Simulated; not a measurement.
# BaAs2Bi2, r2SCAN with spin-orbit coupling: a self-consistent calculation at fixed positions

Program: an electronic-structure code (development build), plane waves with its own PAW datasets. The cell is a known structure type with other elements put in, at an estimated volume. It was generated, and needn't be a real material.

## Input

Lengths are in Å, energies in eV and positions fractional. Keys for the starting density, mixing and convergence are left out.

```yaml
crystal:
  lattice:
    - [0.0, 4.517467, 0.0]
    - [4.517467, 0.0, 0.0]
    - [2.258734, 2.258734, -7.434319]
  atoms:
    - { symbol: Ba, position: [0.0, 0.0, 0.0] }
    - { symbol: As, position: [0.3607, 0.3607, 0.2786] }
    - { symbol: As, position: [0.6393, 0.6393, 0.7214] }
    - { symbol: Bi, position: [0.75, 0.25, 0.5] }
    - { symbol: Bi, position: [0.25, 0.75, 0.5] }
kpoints:
  mp_grid: { grid: [4, 4, 3], shift: [0.0, 0.0, 0.5] }
magnetization:
  noncollinear: true
  spin_orbit: true
scf:
  occupations: { method: fermi_dirac }
hamiltonian:
  pseudopotentials: { kind: paw_fr }
  xc: r2scan
basis:
  ecutwfc: 500
```

## Result

- Free energy: -40428.1132 eV per cell, -8085.6226 eV per atom (its zero depends on the PAW datasets)
- Energy extrapolated to zero smearing: -40428.0594 eV per cell
- Valence electrons: 70
- k-points at the start of the run: 17
- Spin: spinor wavefunctions, with every site's spin moment under 0.01 μB

Electrons near each atom are the smooth valence density's integral over a sphere (radii in Å: Ba 1.40, As 1.40, Bi 1.40). The spheres may overlap, only waves up to 11 Å⁻¹ are summed, and the values aren't ionic charges.

| Atom | Electrons |
|---|---|
| Ba 1 | 7.29 |
| As 2 | 14.09 |
| As 3 | 14.09 |
| Bi 4 | 13.00 |
| Bi 5 | 13.00 |

Long-wave Fourier components of the smooth valence density, as its integral over the cell times exp(-iG·r), in electrons:

| h k l | d, Å | Re | Im |
|---|---|---|---|
| 0 0 1 | 7.434 | -23.5 | 0.00 |
| 0 1 0 | 4.322 | -10.2 | 0.00 |
| 0 1 1 | 4.322 | -10.2 | 0.00 |
| 1 0 0 | 4.322 | -10.2 | 0.00 |
| 1 0 1 | 4.322 | -10.2 | 0.00 |
| 0 0 2 | 3.717 | 2.50 | 0.00 |
| 0 1 2 | 3.339 | 22.8 | 0.00 |
| 1 0 2 | 3.339 | 22.8 | 0.00 |
| 0 1 -1 | 3.339 | 22.8 | 0.00 |
| 1 0 -1 | 3.339 | 22.8 | 0.00 |
| 1 1 1 | 3.194 | 7.86 | 0.00 |
| 1 -1 0 | 3.194 | 7.86 | 0.00 |
| 1 1 2 | 2.935 | 15.2 | 0.00 |
| 1 1 0 | 2.935 | 15.2 | 0.00 |

This state isn't known to be the ground state.
